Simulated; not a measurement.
# N10C4, a composed functional: a self-consistent calculation at fixed positions

Program: an electronic-structure code (development build), plane waves with its own PAW datasets. The cell is a known structure type with other elements put in, at an estimated volume. It was generated, and needn't be a real material.

## Input

Lengths are in Å, energies in eV and positions fractional. Keys for the starting density, mixing and convergence are left out.

```yaml
crystal:
  lattice:
    - [0.0, 4.125683, 0.0]
    - [5.249937, -2.062842, 0.0]
    - [0.615821, 0.0, -4.543361]
  atoms:
    - { symbol: "N", position: [0.192, 0.198, 0.564] }
    - { symbol: "N", position: [0.994, 0.802, 0.936] }
    - { symbol: "N", position: [0.808, 0.802, 0.436] }
    - { symbol: "N", position: [0.006, 0.198, 0.064] }
    - { symbol: "N", position: [0.818, 0.444, 0.7] }
    - { symbol: "N", position: [0.374, 0.556, 0.8] }
    - { symbol: "N", position: [0.182, 0.556, 0.3] }
    - { symbol: "N", position: [0.626, 0.444, 0.2] }
    - { symbol: "N", position: [0.591, 0.0, 0.75] }
    - { symbol: "N", position: [0.409, 0.0, 0.25] }
    - { symbol: C, position: [0.4163, 0.2246, 0.9257] }
    - { symbol: C, position: [0.1917, 0.7754, 0.5743] }
    - { symbol: C, position: [0.5837, 0.7754, 0.0743] }
    - { symbol: C, position: [0.8083, 0.2246, 0.4257] }
kpoints:
  mp_grid: { grid: [5, 4, 4], shift: [0.0, 0.0, 0.0] }
magnetization:
  spin_polarized: false
scf:
  occupations: { method: fermi_dirac, width: 0.0792 }
  lower_state_search: "off"
hamiltonian:
  pseudopotentials: { kind: paw }
  xc:
    exchange: { pbe: { weight: 1.0, kappa: 0.95, mu: 0.1727 } }
    correlation: lda
basis:
  ecutwfc: 420
```

## Result

- Free energy: -4837.3632 eV per cell, -345.5259 eV per atom (its zero depends on the PAW datasets)
- Energy extrapolated to zero smearing: -4837.2883 eV per cell
- Valence electrons: 66
- k-points at the start of the run: 42
- Spin: not polarised

Electrons near each atom are the smooth valence density's integral over a sphere (radii in Å: N 1.02, C 1.06). The spheres may overlap, only waves up to 11 Å⁻¹ are summed, and the values aren't ionic charges.

| Atom | Electrons |
|---|---|
| N 1 | 4.49 |
| N 2 | 4.49 |
| N 3 | 4.49 |
| N 4 | 4.49 |
| N 5 | 4.48 |
| N 6 | 4.48 |
| N 7 | 4.48 |
| N 8 | 4.48 |
| N 9 | 4.60 |
| N 10 | 4.60 |
| C 11 | 3.58 |
| C 12 | 3.58 |
| C 13 | 3.58 |
| C 14 | 3.58 |

Long-wave Fourier components of the smooth valence density, as its integral over the cell times exp(-iG·r), in electrons:

| h k l | d, Å | Re | Im |
|---|---|---|---|
| 0 1 0 | 5.202 | 0.04 | 0.00 |
| 1 0 0 | 3.835 | -0.98 | 0.00 |
| 1 -1 0 | 3.835 | -0.98 | 0.00 |
| 1 0 1 | 3.005 | -2.67 | 0.00 |
| 1 -1 -1 | 3.005 | 2.67 | 0.00 |
| 1 0 -1 | 2.862 | -3.00 | 0.00 |
| 1 -1 1 | 2.862 | 2.99 | 0.00 |
| 1 1 0 | 2.655 | -1.63 | 0.00 |
| 1 -2 0 | 2.655 | -1.63 | 0.00 |
| 0 2 0 | 2.601 | -1.39 | 0.00 |
| 1 1 1 | 2.402 | 0.09 | 0.00 |
| 1 -2 -1 | 2.402 | -0.09 | 0.00 |
| 0 0 2 | 2.272 | -2.39 | 0.00 |
| 1 1 -1 | 2.196 | 3.79 | 0.00 |

This state isn't known to be the ground state.
